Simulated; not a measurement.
# CeTlMg2, PBE: a self-consistent calculation at fixed positions

Program: an electronic-structure code (development build), plane waves with its own PAW datasets. The cell is a known structure type with other elements put in, then strained and with its atoms displaced. It was generated, and needn't be a real material.

## Input

Lengths are in Å, energies in eV and positions fractional. Keys for the starting density, mixing and convergence are left out.

```yaml
crystal:
  lattice:
    - [0.071426, 3.786772, 3.603765]
    - [3.929416, -0.010951, 3.686142]
    - [3.872422, 3.812154, 0.046044]
  atoms:
    - { symbol: Ce, position: [0.453538, 0.511558, 0.511238] }
    - { symbol: Tl, position: [0.066516, 0.02396, 0.924151] }
    - { symbol: Mg, position: [0.288922, 0.210351, 0.266791] }
    - { symbol: Mg, position: [0.761287, 0.753628, 0.735521] }
kpoints:
  mp_grid: { grid: [4, 4, 4], shift: [0.0, 0.0, 0.0] }
magnetization:
  spin_polarized: false
scf:
  occupations: { method: tetrahedron }
  lower_state_search: "off"
hamiltonian:
  pseudopotentials: { kind: paw }
  xc: pbe
basis:
  ecutwfc: 420
```

## Result

- Free energy: -21866.8809 eV per cell, -5466.7202 eV per atom (its zero depends on the PAW datasets)
- Valence electrons: 45
- k-points at the start of the run: 36
- Spin: not polarised

Electrons near each atom are the smooth valence density's integral over a sphere (radii in Å: Ce 1.40, Tl 1.40, Mg 1.40). The spheres may overlap, only waves up to 11 Å⁻¹ are summed, and the values aren't ionic charges.

| Atom | Electrons |
|---|---|
| Ce 1 | 9.38 |
| Tl 2 | 11.33 |
| Mg 3 | 8.93 |
| Mg 4 | 8.93 |

Long-wave Fourier components of the smooth valence density, as its integral over the cell times exp(-iG·r), in electrons:

| h k l | d, Å | Re | Im |
|---|---|---|---|
| 0 1 0 | 4.400 | 4.27 | -0.62 |
| 1 1 1 | 4.382 | 3.00 | -2.02 |
| 0 0 1 | 4.310 | -0.46 | 4.83 |
| 1 0 0 | 4.271 | 0.32 | -5.67 |
| 0 1 1 | 3.863 | -0.98 | 0.16 |
| 1 0 1 | 3.805 | -0.38 | 4.46 |
| 1 1 0 | 3.620 | -2.55 | -2.40 |
| 1 1 2 | 2.716 | 22.8 | 1.81 |
| 1 -1 0 | 2.705 | 22.0 | -3.80 |
| 1 2 1 | 2.688 | 22.8 | -0.37 |
| 0 1 -1 | 2.636 | 21.1 | -1.90 |
| 2 1 1 | 2.610 | 21.0 | -4.09 |
| 1 0 -1 | 2.598 | 19.8 | -5.25 |
| 1 2 2 | 2.335 | 1.91 | 1.14 |

This state isn't known to be the ground state.
